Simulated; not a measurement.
# TlIr, a composed functional: a self-consistent calculation at fixed positions

Program: an electronic-structure code (development build), plane waves with its own PAW datasets. The cell is a known structure type with other elements put in, then strained and with its atoms displaced. It was generated, and needn't be a real material.

## Input

Lengths are in Å, energies in eV and positions fractional. Keys for the starting density, mixing and convergence are left out.

```yaml
crystal:
  lattice:
    - [3.632148, -0.093013, -0.094208]
    - [-0.093013, 3.57521, -0.090761]
    - [-0.094208, -0.090761, 3.491631]
  atoms:
    - { symbol: Tl, position: [0.50677, 0.481777, 0.503093] }
    - { symbol: Ir, position: [0.023341, 0.010447, 0.013293] }
kpoints:
  mp_grid: { grid: [3, 3, 3], shift: [0, 0, 0] }
magnetization:
  spin_polarized: false
scf:
  occupations: { method: gaussian, width: 0.099 }
hamiltonian:
  pseudopotentials: { kind: paw }
  xc:
    exchange: pbe
    correlation: pbe
    exx: { coeff: 0.258, omega: 0.242 }
basis:
  ecutwfc: 420
```

## Result

The hybrid ran on the mesh above. Its free energy and density were then corrected to a 5×5×5 mesh, by adding the change that a PBE run showed between the two meshes.

- Free energy: -23382.8877 eV per cell, -11691.4438 eV per atom (its zero depends on the PAW datasets)
- Valence electrons: 30
- k-points at the start of the run: 14
- Spin: not polarised

Electrons near each atom are the smooth valence density's integral over a sphere (radii in Å: Tl 1.40, Ir 1.40). The spheres may overlap, only waves up to 11 Å⁻¹ are summed, and the values aren't ionic charges.

| Atom | Electrons |
|---|---|
| Tl 1 | 11.20 |
| Ir 2 | 15.60 |

Long-wave Fourier components of the smooth valence density, as its integral over the cell times exp(-iG·r), in electrons:

| h k l | d, Å | Re | Im |
|---|---|---|---|
| 1 0 0 | 3.624 | 3.36 | -1.37 |
| 0 1 0 | 3.568 | 3.47 | -1.70 |
| 0 0 1 | 3.484 | 3.35 | -0.80 |
| 1 -1 0 | 2.614 | 14.3 | -1.60 |
| 1 0 -1 | 2.584 | 14.2 | -0.67 |
| 0 1 -1 | 2.562 | 14.0 | 0.91 |
| 1 1 0 | 2.477 | 13.2 | -1.30 |
| 1 0 1 | 2.446 | 12.9 | -2.12 |
| 0 1 1 | 2.429 | 12.9 | -0.66 |
| 1 1 -1 | 2.094 | 1.98 | -1.19 |
| 1 -1 -1 | 2.091 | 2.05 | 0.60 |
| 1 -1 1 | 2.090 | 1.99 | -0.28 |
| 1 1 1 | 1.951 | 1.55 | -1.79 |
| 2 0 0 | 1.812 | 7.66 | -1.63 |

This state isn't known to be the ground state.
